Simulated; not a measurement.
# Si2Co2Ga, PBE: a self-consistent calculation at fixed positions

Program: an electronic-structure code (development build), plane waves with its own PAW datasets. The cell is a known structure type with other elements put in, then strained and with its atoms displaced. It was generated, and needn't be a real material.

## Input

Lengths are in Å, energies in eV and positions fractional. Keys for the starting density, mixing and convergence are left out.

```yaml
crystal:
  lattice:
    - [0.036474, 3.940686, 0.020239]
    - [3.776893, 0.036474, 0.043081]
    - [1.855576, 1.96457, -4.553747]
  atoms:
    - { symbol: Si, position: [0.343053, 0.360894, 0.270896] }
    - { symbol: Si, position: [0.623575, 0.600071, 0.753612] }
    - { symbol: Co, position: [0.7697, 0.247869, 0.492725] }
    - { symbol: Co, position: [0.232747, 0.777558, 0.503807] }
    - { symbol: Ga, position: [0.009232, 0.99144, 0.997799] }
kpoints:
  mp_grid: { grid: [5, 5, 4], shift: [0.0, 0.0, 0.0] }
magnetization:
  spin_polarized: false
scf:
  occupations: { method: tetrahedron }
  lower_state_search: "off"
hamiltonian:
  pseudopotentials: { kind: paw }
  xc: pbe
basis:
  ecutwfc: 420
```

## Result

- Free energy: -15307.1226 eV per cell, -3061.4245 eV per atom (its zero depends on the PAW datasets)
- Valence electrons: 55
- k-points at the start of the run: 51
- Spin: not polarised

Electrons near each atom are the smooth valence density's integral over a sphere (radii in Å: Si 1.40, Co 1.39, Ga 1.40). The spheres may overlap, only waves up to 11 Å⁻¹ are summed, and the values aren't ionic charges.

| Atom | Electrons |
|---|---|
| Si 1 | 4.19 |
| Si 2 | 3.85 |
| Co 3 | 17.31 |
| Co 4 | 17.30 |
| Ga 5 | 11.81 |

Long-wave Fourier components of the smooth valence density, as its integral over the cell times exp(-iG·r), in electrons:

| h k l | d, Å | Re | Im |
|---|---|---|---|
| 0 0 1 | 4.584 | -19.1 | -0.17 |
| 1 0 0 | 3.633 | 11.0 | -0.84 |
| 1 0 1 | 3.607 | 5.16 | -0.51 |
| 0 1 0 | 3.519 | 10.0 | 0.02 |
| 0 1 1 | 3.464 | 4.26 | 0.81 |
| 1 1 1 | 2.752 | -13.8 | 2.24 |
| 1 -1 0 | 2.701 | -13.3 | -2.68 |
| 1 0 -1 | 2.427 | 5.33 | -0.36 |
| 1 0 2 | 2.403 | 9.61 | -0.24 |
| 0 1 -1 | 2.402 | 7.21 | 0.59 |
| 1 1 0 | 2.384 | 29.6 | -2.01 |
| 0 1 2 | 2.350 | 11.9 | 0.43 |
| 1 -1 1 | 2.336 | 29.0 | 1.01 |
| 1 1 2 | 2.336 | 29.3 | -1.31 |

This state isn't known to be the ground state.
